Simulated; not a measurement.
# Sc2F6, PBE: a self-consistent calculation at fixed positions

Program: an electronic-structure code (development build), plane waves with its own PAW datasets. The cell is strained, with displaced atoms. It was generated, and needn't be a real material.

## Input

Lengths are in Å, energies in eV and positions fractional. Keys for the starting density, mixing and convergence are left out.

```yaml
crystal:
  lattice:
    - [2.568798, 4.472111, 0.043974]
    - [-2.575658, 4.476072, 0.045465]
    - [0.000882, -2.934072, 5.009352]
  atoms:
    - { symbol: Sc, position: [0.002634, 0.998086, 0.000994] }
    - { symbol: Sc, position: [0.495128, 0.501623, 0.490955] }
    - { symbol: F, position: [0.885809, 0.243682, 0.75008] }
    - { symbol: F, position: [0.604424, 0.884434, 0.742075] }
    - { symbol: F, position: [0.261695, 0.619227, 0.758207] }
    - { symbol: F, position: [0.118656, 0.753516, 0.257949] }
    - { symbol: F, position: [0.38896, 0.120656, 0.262427] }
    - { symbol: F, position: [0.753519, 0.39851, 0.278313] }
kpoints:
  mp_grid: { grid: [4, 4, 4], shift: [0.0, 0.5, 0.5] }
magnetization:
  spin_polarized: false
scf:
  occupations: { method: gaussian, width: 0.0432 }
  lower_state_search: "off"
hamiltonian:
  pseudopotentials: { kind: paw }
  xc: pbe
basis:
  ecutwfc: 420
```

## Result

- Free energy: -9136.4054 eV per cell, -1142.0507 eV per atom (its zero depends on the PAW datasets)
- Energy extrapolated to zero smearing: -9136.4054 eV per cell
- Valence electrons: 64
- k-points at the start of the run: 32
- Spin: not polarised

Electrons near each atom are the smooth valence density's integral over a sphere (radii in Å: Sc 1.40, F 0.96). The spheres may overlap, only waves up to 11 Å⁻¹ are summed, and the values aren't ionic charges.

| Atom | Electrons |
|---|---|
| Sc 1 | 9.69 |
| Sc 2 | 10.06 |
| F 3 | 6.72 |
| F 4 | 6.71 |
| F 5 | 6.73 |
| F 6 | 6.74 |
| F 7 | 6.72 |
| F 8 | 6.74 |

Long-wave Fourier components of the smooth valence density, as its integral over the cell times exp(-iG·r), in electrons:

| h k l | d, Å | Re | Im |
|---|---|---|---|
| 0 0 1 | 5.038 | -2.01 | -0.37 |
| 0 1 0 | 4.292 | -0.02 | 0.57 |
| 1 0 0 | 4.286 | -0.81 | -0.69 |
| 1 1 -1 | 4.267 | -0.43 | 0.20 |
| 1 1 0 | 3.883 | 18.9 | -0.83 |
| 0 1 -1 | 3.826 | 18.4 | -0.30 |
| 1 0 -1 | 3.824 | 18.6 | -0.73 |
| 0 1 1 | 2.899 | 8.76 | 1.48 |
| 1 0 1 | 2.896 | 9.05 | -1.10 |
| 1 1 -2 | 2.859 | 7.59 | -1.52 |
| 1 2 -1 | 2.582 | -3.73 | -0.37 |
| 2 1 -1 | 2.578 | -3.53 | -0.11 |
| 1 -1 0 | 2.572 | -3.19 | 0.11 |
| 1 1 1 | 2.528 | 0.60 | 0.98 |

This state isn't known to be the ground state.
